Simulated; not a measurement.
# Cu2Ba2As6Y2, RPBE: a self-consistent calculation at fixed positions

Program: an electronic-structure code (development build), plane waves with its own PAW datasets. The cell is a known structure type with other elements put in, at an estimated volume. It was generated, and needn't be a real material.

## Input

Lengths are in Å, energies in eV and positions fractional. Keys for the starting density, mixing and convergence are left out.

```yaml
crystal:
  lattice:
    - [4.043133, 0.0, 0.0]
    - [2.021566, -6.755091, 0.0]
    - [0.0, 0.0, -10.369198]
  atoms:
    - { symbol: Cu, position: [0.4673, 0.0654, 0.75] }
    - { symbol: Cu, position: [0.5327, 0.9346, 0.25] }
    - { symbol: Ba, position: [0.74997, 0.50006, 0.75] }
    - { symbol: Ba, position: [0.25003, 0.49994, 0.25] }
    - { symbol: As, position: [0.3622, 0.2756, 0.94085] }
    - { symbol: As, position: [0.6378, 0.7244, 0.44085] }
    - { symbol: As, position: [0.6378, 0.7244, 0.05915] }
    - { symbol: As, position: [0.3622, 0.2756, 0.55915] }
    - { symbol: "Y", position: [0.0, 0.0, 0.0] }
    - { symbol: "Y", position: [0.0, 0.0, 0.5] }
    - { symbol: As, position: [0.07094, 0.85812, 0.75] }
    - { symbol: As, position: [0.92906, 0.14188, 0.25] }
kpoints:
  mp_grid: { grid: [5, 3, 2], shift: [0.0, 0.0, 0.0] }
magnetization:
  spin_polarized: false
scf:
  occupations: { method: cold, width: 0.1555 }
  lower_state_search: "off"
hamiltonian:
  pseudopotentials: { kind: paw }
  xc: rpbe
basis:
  ecutwfc: 420
```

## Result

- Free energy: -62069.4947 eV per cell, -5172.4579 eV per atom (its zero depends on the PAW datasets)
- Energy extrapolated to zero smearing: -62069.4994 eV per cell
- Valence electrons: 170
- k-points at the start of the run: 16
- Spin: not polarised

Electrons near each atom are the smooth valence density's integral over a sphere (radii in Å: Cu 1.40, Ba 1.40, As 1.40, Y 1.40). The spheres may overlap, only waves up to 11 Å⁻¹ are summed, and the values aren't ionic charges.

| Atom | Electrons |
|---|---|
| Cu 1 | 18.65 |
| Cu 2 | 18.65 |
| Ba 3 | 7.45 |
| Ba 4 | 7.45 |
| As 5 | 14.06 |
| As 6 | 14.06 |
| As 7 | 14.06 |
| As 8 | 14.06 |
| Y 9 | 9.02 |
| Y 10 | 9.02 |
| As 11 | 14.19 |
| As 12 | 14.19 |

Long-wave Fourier components of the smooth valence density, as its integral over the cell times exp(-iG·r), in electrons:

| h k l | d, Å | Re | Im |
|---|---|---|---|
| 0 1 0 | 6.755 | 44.0 | 0.00 |
| 0 1 1 | 5.660 | 12.4 | 0.00 |
| 0 1 -1 | 5.660 | -12.4 | 0.00 |
| 0 0 2 | 5.185 | -18.9 | 0.00 |
| 0 1 2 | 4.113 | -25.5 | 0.00 |
| 0 1 -2 | 4.113 | -25.5 | 0.00 |
| 1 0 0 | 3.873 | -26.9 | 0.00 |
| 1 1 0 | 3.873 | -26.9 | 0.00 |
| 1 0 1 | 3.628 | 19.4 | 0.00 |
| 1 0 -1 | 3.628 | -19.4 | 0.00 |
| 1 1 1 | 3.628 | -19.4 | 0.00 |
| 1 1 -1 | 3.628 | 19.4 | 0.00 |
| 0 2 0 | 3.377 | -4.74 | 0.00 |
| 0 2 1 | 3.212 | -3.56 | 0.00 |

This state isn't known to be the ground state.
